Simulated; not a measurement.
# PdHgCl6Cs2, PBE: a self-consistent calculation at fixed positions

Program: an electronic-structure code (development build), plane waves with its own PAW datasets. The cell is a slab in vacuum. It was generated, and needn't be a real material.

## Input

Lengths are in Å, energies in eV and positions fractional. Keys for the starting density, mixing and convergence are left out.

```yaml
crystal:
  lattice:
    - [7.401796, 0.0, 0.0]
    - [3.651197, -6.454496, 0.0]
    - [0.0, 0.0, 20.20239953]
  atoms:
    - { symbol: Pd, position: [0.895478, 0.85139, 0.47345784] }
    - { symbol: Hg, position: [0.246328, 0.15424, 0.61949285] }
    - { symbol: Cl, position: [0.101137, 0.452451, 0.55623337] }
    - { symbol: Cl, position: [0.674739, 0.261358, 0.38050715] }
    - { symbol: Cs, position: [0.547083, 0.528431, 0.55142633] }
    - { symbol: Cs, position: [0.200366, 0.197279, 0.3902969] }
    - { symbol: Cl, position: [0.021725, 0.01107, 0.53857262] }
    - { symbol: Cl, position: [0.167183, 0.720279, 0.40471156] }
    - { symbol: Cl, position: [0.743686, 0.719571, 0.40280567] }
    - { symbol: Cl, position: [0.608808, 0.989262, 0.5334179] }
kpoints:
  mp_grid: { grid: [3, 3, 1], shift: [0.5, 0.5, 0.0] }
magnetization:
  spin_polarized: false
scf:
  occupations: { method: fermi_dirac }
hamiltonian:
  pseudopotentials: { kind: paw }
  xc: pbe
basis:
  ecutwfc: 420
efield:
  axis: 3
  dipole_correction: true
```

## Result

- Free energy: -38613.6676 eV per cell, -3861.3668 eV per atom (its zero depends on the PAW datasets)
- Energy extrapolated to zero smearing: -38613.5737 eV per cell
- Valence electrons: 98
- k-points at the start of the run: 5
- Spin: not polarised

Electrons near each atom are the smooth valence density's integral over a sphere (radii in Å: Pd 1.40, Hg 1.40, Cl 1.28, Cs 1.40). The spheres may overlap, only waves up to 11 Å⁻¹ are summed, and the values aren't ionic charges.

| Atom | Electrons |
|---|---|
| Pd 1 | 17.49 |
| Hg 2 | 18.53 |
| Cl 3 | 6.21 |
| Cl 4 | 6.05 |
| Cs 5 | 6.67 |
| Cs 6 | 6.67 |
| Cl 7 | 6.26 |
| Cl 8 | 6.23 |
| Cl 9 | 6.19 |
| Cl 10 | 6.29 |

Long-wave Fourier components of the smooth valence density, as its integral over the cell times exp(-iG·r), in electrons:

| h k l | d, Å | Re | Im |
|---|---|---|---|
| 0 0 1 | 20.202 | -83.4 | 0.55 |
| 0 0 2 | 10.101 | 47.6 | -1.28 |
| 0 0 3 | 6.734 | -9.26 | 2.05 |
| 0 1 0 | 6.455 | 18.9 | -2.82 |
| 1 0 0 | 6.442 | 15.0 | -6.59 |
| 1 1 0 | 6.400 | -14.4 | 7.92 |
| 0 1 1 | 6.148 | -5.39 | 2.20 |
| 0 1 -1 | 6.148 | -27.1 | -6.11 |
| 1 0 1 | 6.138 | -0.39 | -0.46 |
| 1 0 -1 | 6.138 | -28.2 | 4.68 |
| 1 1 1 | 6.101 | 20.6 | -19.3 |
| 1 1 -1 | 6.101 | 0.53 | -1.04 |
| 0 1 2 | 5.439 | -7.34 | 7.79 |
| 0 1 -2 | 5.439 | 27.7 | 17.7 |

This state isn't known to be the ground state.
